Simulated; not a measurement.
# Pd3Er3In3, LDA: a self-consistent calculation at fixed positions

Program: an electronic-structure code (development build), plane waves with its own PAW datasets. The cell is a known structure type with other elements put in, then strained and with its atoms displaced. It was generated, and needn't be a real material.

## Input

Lengths are in Å, energies in eV and positions fractional. Keys for the starting density, mixing and convergence are left out.

```yaml
crystal:
  lattice:
    - [7.115445, 0.191924, 0.289664]
    - [-3.391511, 6.229627, -0.136996]
    - [0.145042, 0.004531, 3.965833]
  atoms:
    - { symbol: Pd, position: [0.301707, 0.661113, 0.004661] }
    - { symbol: Pd, position: [0.651914, 0.295822, 0.03743] }
    - { symbol: Er, position: [0.576938, 0.006922, 0.488892] }
    - { symbol: Er, position: [0.423909, 0.407649, 0.488318] }
    - { symbol: Er, position: [0.001176, 0.587041, 0.464079] }
    - { symbol: Pd, position: [0.97987, 0.012935, 0.510324] }
    - { symbol: In, position: [0.249457, 0.981844, 0.038882] }
    - { symbol: In, position: [0.757826, 0.773056, 0.041211] }
    - { symbol: In, position: [0.001661, 0.243929, 0.024569] }
kpoints:
  mp_grid: { grid: [3, 3, 5], shift: [0.0, 0.0, 0.0] }
magnetization:
  spin_polarized: false
scf:
  occupations: { method: methfessel_paxton, width: 0.0414 }
  lower_state_search: "off"
hamiltonian:
  pseudopotentials: { kind: paw }
  xc: lda
basis:
  ecutwfc: 420
```

## Result

- Free energy: -72495.5825 eV per cell, -8055.0647 eV per atom (its zero depends on the PAW datasets)
- Energy extrapolated to zero smearing: -72495.5816 eV per cell
- Valence electrons: 159
- k-points at the start of the run: 23
- Spin: not polarised

Electrons near each atom are the smooth valence density's integral over a sphere (radii in Å: Pd 1.40, Er 1.40, In 1.40). The spheres may overlap, only waves up to 11 Å⁻¹ are summed, and the values aren't ionic charges.

| Atom | Electrons |
|---|---|
| Pd 1 | 17.54 |
| Pd 2 | 17.53 |
| Er 3 | 20.23 |
| Er 4 | 20.10 |
| Er 5 | 20.17 |
| Pd 6 | 17.65 |
| In 7 | 11.83 |
| In 8 | 11.71 |
| In 9 | 11.85 |

Long-wave Fourier components of the smooth valence density, as its integral over the cell times exp(-iG·r), in electrons:

| h k l | d, Å | Re | Im |
|---|---|---|---|
| 1 0 0 | 6.330 | -1.78 | -0.28 |
| 0 1 0 | 6.319 | 2.66 | -3.35 |
| 1 -1 0 | 6.050 | -8.99 | 0.54 |
| 0 0 1 | 3.957 | -9.52 | -15.1 |
| 1 1 0 | 3.709 | 11.6 | 23.3 |
| 2 -1 0 | 3.546 | 10.1 | -0.30 |
| 1 -2 0 | 3.540 | 9.39 | 15.0 |
| 1 0 1 | 3.463 | -0.73 | -3.98 |
| 1 -1 1 | 3.416 | -13.3 | 5.02 |
| 0 1 -1 | 3.355 | -2.70 | -0.46 |
| 0 1 1 | 3.352 | -3.21 | 4.30 |
| 1 0 -1 | 3.256 | -4.66 | -3.34 |
| 1 -1 -1 | 3.215 | -4.60 | -2.51 |
| 2 0 0 | 3.165 | 22.5 | -0.86 |

This state isn't known to be the ground state.
